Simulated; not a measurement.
# Cd2Ti2O6, r2SCAN: a self-consistent calculation at fixed positions

Program: an electronic-structure code (development build), plane waves with its own PAW datasets. The cell matches entry 1010902 of the Crystallography Open Database, at 0.988 times its volume per atom.

## Input

Lengths are in Å, energies in eV and positions fractional. Keys for the starting density, mixing and convergence are left out.

```yaml
crystal:
  lattice:
    - [3.7351439, 0.0, 3.7351439]
    - [0.0, 3.7351439, 0.0]
    - [3.7351439, 0.0, -3.7351439]
  atoms:
    - { symbol: Cd, position: [0.0, 0.0, 0.0] }
    - { symbol: Cd, position: [0.5, 0.0, 0.5] }
    - { symbol: Ti, position: [0.0, 0.5, 0.5] }
    - { symbol: Ti, position: [0.5, 0.5, 0.0] }
    - { symbol: O, position: [0.25, 0.0, 0.75] }
    - { symbol: O, position: [0.75, 0.0, 0.25] }
    - { symbol: O, position: [0.25, 0.0, 0.25] }
    - { symbol: O, position: [0.75, 0.0, 0.75] }
    - { symbol: O, position: [0.0, 0.5, 0.0] }
    - { symbol: O, position: [0.5, 0.5, 0.5] }
kpoints:
  mp_grid: { grid: [4, 5, 4], shift: [0.0, 0.0, 0.0] }
magnetization:
  spin_polarized: true
scf:
  occupations: { method: fermi_dirac }
hamiltonian:
  pseudopotentials: { kind: paw }
  xc: r2scan
basis:
  ecutwfc: 500
```

## Result

- Free energy: -24942.5333 eV per cell, -2494.2533 eV per atom (its zero depends on the PAW datasets)
- Energy extrapolated to zero smearing: -24942.4363 eV per cell
- Valence electrons: 100
- k-points at the start of the run: 18
- Spin: collinear
- Total spin moment of the cell: about 2.9 μB

Electrons near each atom are the smooth valence density's integral over a sphere (radii in Å: Cd 1.40, Ti 1.40, O 0.95). The spheres may overlap, only waves up to 11 Å⁻¹ are summed, and the values aren't ionic charges. The spin moments are the program's own, from other spheres that don't overlap.

| Atom | Electrons | Spin moment, μB |
|---|---|---|
| Cd 1 | 20.97 | 0.00 |
| Cd 2 | 20.97 | 0.00 |
| Ti 3 | 10.27 | 1.34 |
| Ti 4 | 10.27 | 1.34 |
| O 5 | 5.85 | -0.02 |
| O 6 | 5.85 | -0.02 |
| O 7 | 5.85 | -0.02 |
| O 8 | 5.85 | -0.02 |
| O 9 | 5.85 | -0.02 |
| O 10 | 5.85 | -0.02 |

Long-wave Fourier components of the smooth valence density, as the integral over the cell of the density times exp(-iG·r), in electrons:

| h k l | d, Å | Re | Im |
|---|---|---|---|
| 0 1 0 | 3.735 | 23.7 | 0.00 |
| 1 0 1 | 3.735 | 23.7 | 0.00 |
| 1 0 -1 | 3.735 | 23.7 | 0.00 |
| 1 1 1 | 2.641 | 29.1 | 0.00 |
| 1 1 -1 | 2.641 | 29.1 | 0.00 |
| 1 -1 1 | 2.641 | 29.1 | 0.00 |
| 1 -1 -1 | 2.641 | 29.1 | 0.00 |
| 2 0 0 | 2.641 | 29.1 | 0.00 |
| 0 0 2 | 2.641 | 29.1 | 0.00 |
| 0 1 2 | 2.156 | -10.6 | 0.00 |
| 0 1 -2 | 2.156 | -10.6 | 0.00 |
| 2 1 0 | 2.156 | -10.6 | 0.00 |
| 2 -1 0 | 2.156 | -10.6 | 0.00 |
| 0 2 0 | 1.868 | 42.6 | 0.00 |

This state isn't known to be the ground state.
